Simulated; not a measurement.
# Ga4Ni2Y2, RPBE: a self-consistent calculation at fixed positions

Program: an electronic-structure code (development build), plane waves with its own PAW datasets. The cell is strained, with displaced atoms. It was generated, and needn't be a real material.

## Input

Lengths are in Å, energies in eV and positions fractional. Keys for the starting density, mixing and convergence are left out.

```yaml
crystal:
  lattice:
    - [4.436268, -0.054675, 0.018417]
    - [2.284641, -4.994757, 0.093326]
    - [-0.029514, 0.110817, -6.724524]
  atoms:
    - { symbol: Ga, position: [0.339263, 0.277821, 0.93517] }
    - { symbol: Ga, position: [0.624596, 0.744355, 0.427266] }
    - { symbol: Ga, position: [0.651339, 0.697432, 0.058399] }
    - { symbol: Ga, position: [0.339579, 0.313206, 0.573393] }
    - { symbol: Ni, position: [0.781707, 0.414708, 0.780484] }
    - { symbol: Ni, position: [0.227553, 0.590872, 0.229345] }
    - { symbol: "Y", position: [0.087379, 0.866802, 0.763474] }
    - { symbol: "Y", position: [0.878046, 0.147473, 0.234408] }
kpoints:
  mp_grid: { grid: [5, 4, 3], shift: [0.0, 0.0, 0.5] }
magnetization:
  spin_polarized: false
scf:
  occupations: { method: fermi_dirac, width: 0.0184 }
  lower_state_search: "off"
hamiltonian:
  pseudopotentials: { kind: paw }
  xc: rpbe
basis:
  ecutwfc: 420
```

## Result

- Free energy: -34558.8537 eV per cell, -4319.8567 eV per atom (its zero depends on the PAW datasets)
- Energy extrapolated to zero smearing: -34558.8524 eV per cell
- Valence electrons: 110
- k-points at the start of the run: 31
- Spin: not polarised

Electrons near each atom are the smooth valence density's integral over a sphere (radii in Å: Ga 1.40, Ni 1.38, Y 1.40). The spheres may overlap, only waves up to 11 Å⁻¹ are summed, and the values aren't ionic charges.

| Atom | Electrons |
|---|---|
| Ga 1 | 12.24 |
| Ga 2 | 12.01 |
| Ga 3 | 12.28 |
| Ga 4 | 12.06 |
| Ni 5 | 17.71 |
| Ni 6 | 17.66 |
| Y 7 | 8.87 |
| Y 8 | 8.86 |

Long-wave Fourier components of the smooth valence density, as its integral over the cell times exp(-iG·r), in electrons:

| h k l | d, Å | Re | Im |
|---|---|---|---|
| 0 0 1 | 6.721 | 7.82 | 0.34 |
| 0 1 0 | 4.964 | -27.6 | 0.45 |
| 1 1 0 | 4.088 | -1.84 | -0.25 |
| 0 1 -1 | 4.058 | -26.0 | -0.70 |
| 1 0 0 | 4.011 | -8.50 | -0.76 |
| 0 1 1 | 3.931 | 17.4 | -2.28 |
| 1 1 -1 | 3.526 | -9.97 | -1.15 |
| 1 1 1 | 3.461 | 13.6 | -4.87 |
| 1 0 1 | 3.454 | -5.59 | 4.39 |
| 1 0 -1 | 3.435 | 10.6 | -0.28 |
| 0 0 2 | 3.361 | -13.3 | 2.04 |
| 0 1 -2 | 2.827 | 8.37 | -1.54 |
| 0 1 2 | 2.741 | 11.3 | 2.11 |
| 1 2 0 | 2.685 | 13.0 | 0.45 |

This state isn't known to be the ground state.
